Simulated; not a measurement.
# Mo4N2, PBE +U with spin-orbit coupling: a self-consistent calculation at fixed positions

Program: an electronic-structure code (development build), plane waves with its own PAW datasets. The cell matches entry 1541975 of the Crystallography Open Database, at 0.990 times its volume per atom.

## Input

Lengths are in Å, energies in eV and positions fractional. Keys for the starting density, mixing and convergence are left out.

```yaml
crystal:
  lattice:
    - [0.0, 4.186568, 0.0]
    - [4.186568, 0.0, 0.0]
    - [2.093284, 2.093284, -3.987208]
  atoms:
    - { symbol: Mo, position: [0.258, 0.258, 0.484], spin: 2, spin_axis: [0.42152, 0.42152, -0.8029] }
    - { symbol: Mo, position: [0.008, 0.508, 0.984], spin: -2, spin_axis: [0.42152, 0.42152, -0.8029] }
    - { symbol: Mo, position: [0.492, 0.992, 0.016], spin: 2, spin_axis: [0.42152, 0.42152, -0.8029] }
    - { symbol: Mo, position: [0.742, 0.742, 0.516], spin: -2, spin_axis: [0.42152, 0.42152, -0.8029] }
    - { symbol: "N", position: [0.0, 0.0, 0.0] }
    - { symbol: "N", position: [0.75, 0.25, 0.5] }
kpoints:
  mp_grid: { grid: [5, 5, 5], shift: [0.0, 0.0, 0.5] }
magnetization:
  noncollinear: true
  spin_orbit: true
scf:
  occupations: { method: cold, width: 0.0108 }
hamiltonian:
  pseudopotentials: { kind: paw_fr }
  xc: pbe
  hubbard:
    projectors: all-electron-ortho-atomic
    sites: [{ species: Mo, l: d, u_eff: 2.71 }]
basis:
  ecutwfc: 420
```

## Result

- Free energy: -20585.0163 eV per cell, -3430.8360 eV per atom (its zero depends on the PAW datasets)
- Energy extrapolated to zero smearing: -20585.0162 eV per cell
- Valence electrons: 66
- k-points at the start of the run: 39
- Spin: spinor wavefunctions
- Total spin moment of the cell: about (0.0, 0.0, 0.0) μB

Electrons near each atom are the smooth valence density's integral over a sphere (radii in Å: Mo 1.40, N 1.02). The spheres may overlap, only waves up to 11 Å⁻¹ are summed, and the values aren't ionic charges. The spin moments are the program's own, under a smooth weight round each atom that overlaps its neighbours', so an atom can show some of a neighbour's spin and they needn't add up to the total.

| Atom | Electrons | Spin moment (x, y, z), μB |
|---|---|---|
| Mo 1 | 13.12 | 0.01, 0.00, -0.01 |
| Mo 2 | 13.12 | 0.00, -0.01, 0.01 |
| Mo 3 | 13.12 | 0.01, 0.00, -0.01 |
| Mo 4 | 13.12 | 0.00, -0.01, 0.01 |
| N 5 | 5.26 | 0.01, -0.01, 0.00 |
| N 6 | 5.26 | 0.01, -0.01, 0.00 |

Eigenvalues of the Hubbard occupation matrices (spin and orbital together):

- Mo 1 4d: 0.37 0.37 0.49 0.50 0.52 0.52 0.55 0.56 0.62 0.63
- Mo 2 4d: 0.37 0.37 0.49 0.50 0.52 0.52 0.55 0.56 0.62 0.63
- Mo 3 4d: 0.37 0.37 0.49 0.50 0.52 0.52 0.55 0.56 0.62 0.63
- Mo 4 4d: 0.37 0.37 0.49 0.50 0.52 0.52 0.55 0.56 0.62 0.63

Long-wave Fourier components of the smooth valence density, as its integral over the cell times exp(-iG·r), in electrons:

| h k l | d, Å | Re | Im |
|---|---|---|---|
| 0 1 0 | 3.707 | 2.77 | -2.77 |
| 0 1 1 | 3.707 | 2.77 | 2.77 |
| 1 0 0 | 3.707 | 2.77 | 2.77 |
| 1 0 1 | 3.707 | 2.77 | -2.77 |
| 1 1 0 | 2.377 | -17.6 | 0.00 |
| 1 1 2 | 2.377 | -17.6 | 0.00 |
| 1 -1 1 | 2.377 | -17.6 | 0.00 |
| 1 -1 -1 | 2.377 | -17.6 | 0.00 |
| 0 1 2 | 2.244 | 3.97 | -3.97 |
| 0 1 -1 | 2.244 | 3.97 | 3.97 |
| 1 0 2 | 2.244 | 3.97 | 3.97 |
| 1 0 -1 | 2.244 | 3.97 | -3.97 |
| 0 2 1 | 2.093 | 23.2 | 0.00 |
| 2 0 1 | 2.093 | 23.2 | 0.00 |

This state isn't known to be the ground state.
